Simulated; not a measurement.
# OCNGeH5, BLYP: a self-consistent calculation at fixed positions

Program: an electronic-structure code (development build), plane waves with its own PAW datasets. The system is an isolated atom, molecule or cluster in a periodic box.

## Input

Lengths are in Å, energies in eV and positions fractional. Keys for the starting density, mixing and convergence are left out.

```yaml
crystal:
  lattice:
    - [14.658597, 0.0, 0.0]
    - [0.0, 15.254436, 0.0]
    - [0.0, 0.0, 15.826686]
  atoms:
    - { symbol: O, position: [0.405722514, 0.619205332, 0.426334284] }
    - { symbol: C, position: [0.442748456, 0.539194709, 0.426390729] }
    - { symbol: "N", position: [0.433712125, 0.477710923, 0.498645878] }
    - { symbol: Ge, position: [0.541219433, 0.459305359, 0.542867634] }
    - { symbol: H, position: [0.477881372, 0.513266165, 0.36702618] }
    - { symbol: H, position: [0.396273113, 0.436828958, 0.478873585] }
    - { symbol: H, position: [0.540541714, 0.454581042, 0.63297382] }
    - { symbol: H, position: [0.603726887, 0.543484645, 0.527864773] }
    - { symbol: H, position: [0.57977029, 0.380794668, 0.499401082] }
kpoints:
  mp_grid: { grid: [1, 1, 1], shift: [0.0, 0.0, 0.0] }
magnetization:
  spin_polarized: false
scf:
  occupations: { method: fermi_dirac }
  lower_state_search: "off"
hamiltonian:
  pseudopotentials: { kind: paw }
  xc: blyp
basis:
  ecutwfc: 420
```

## Result

- Free energy: -5588.2139 eV per cell, -620.9127 eV per atom (its zero depends on the PAW datasets)
- Energy extrapolated to zero smearing: -5588.2139 eV per cell
- Valence electrons: 34
- k-points at the start of the run: 1
- Spin: not polarised

Electrons near each atom are the smooth valence density's integral over a sphere (radii in Å: O 0.95, C 1.06, N 1.02, Ge 1.40, H 0.66). The spheres may overlap, only waves up to 11 Å⁻¹ are summed, and the values aren't ionic charges.

| Atom | Electrons |
|---|---|
| O 1 | 5.69 |
| C 2 | 4.55 |
| N 3 | 5.56 |
| Ge 4 | 14.04 |
| H 5 | 0.82 |
| H 6 | 1.24 |
| H 7 | 0.77 |
| H 8 | 0.67 |
| H 9 | 0.73 |

Long-wave Fourier components of the smooth valence density, as its integral over the cell times exp(-iG·r), in electrons:

| h k l | d, Å | Re | Im |
|---|---|---|---|
| 0 0 1 | 15.827 | -31.2 | -0.73 |
| 0 1 0 | 15.254 | -30.7 | 0.09 |
| 1 0 0 | 14.659 | -30.6 | -2.66 |
| 0 1 1 | 10.983 | 31.6 | 0.32 |
| 0 1 -1 | 10.983 | 24.9 | 0.21 |
| 1 0 1 | 10.755 | 24.7 | 2.58 |
| 1 0 -1 | 10.755 | 31.6 | 1.99 |
| 1 1 0 | 10.570 | 31.1 | 2.29 |
| 1 -1 0 | 10.570 | 24.5 | 1.46 |
| 1 1 1 | 8.790 | -28.5 | -2.96 |
| 1 1 -1 | 8.790 | -28.5 | -1.63 |
| 1 -1 1 | 8.790 | -16.8 | 0.21 |
| 1 -1 -1 | 8.790 | -28.5 | -2.06 |
| 0 0 2 | 7.913 | 24.1 | 0.76 |

This state isn't known to be the ground state.
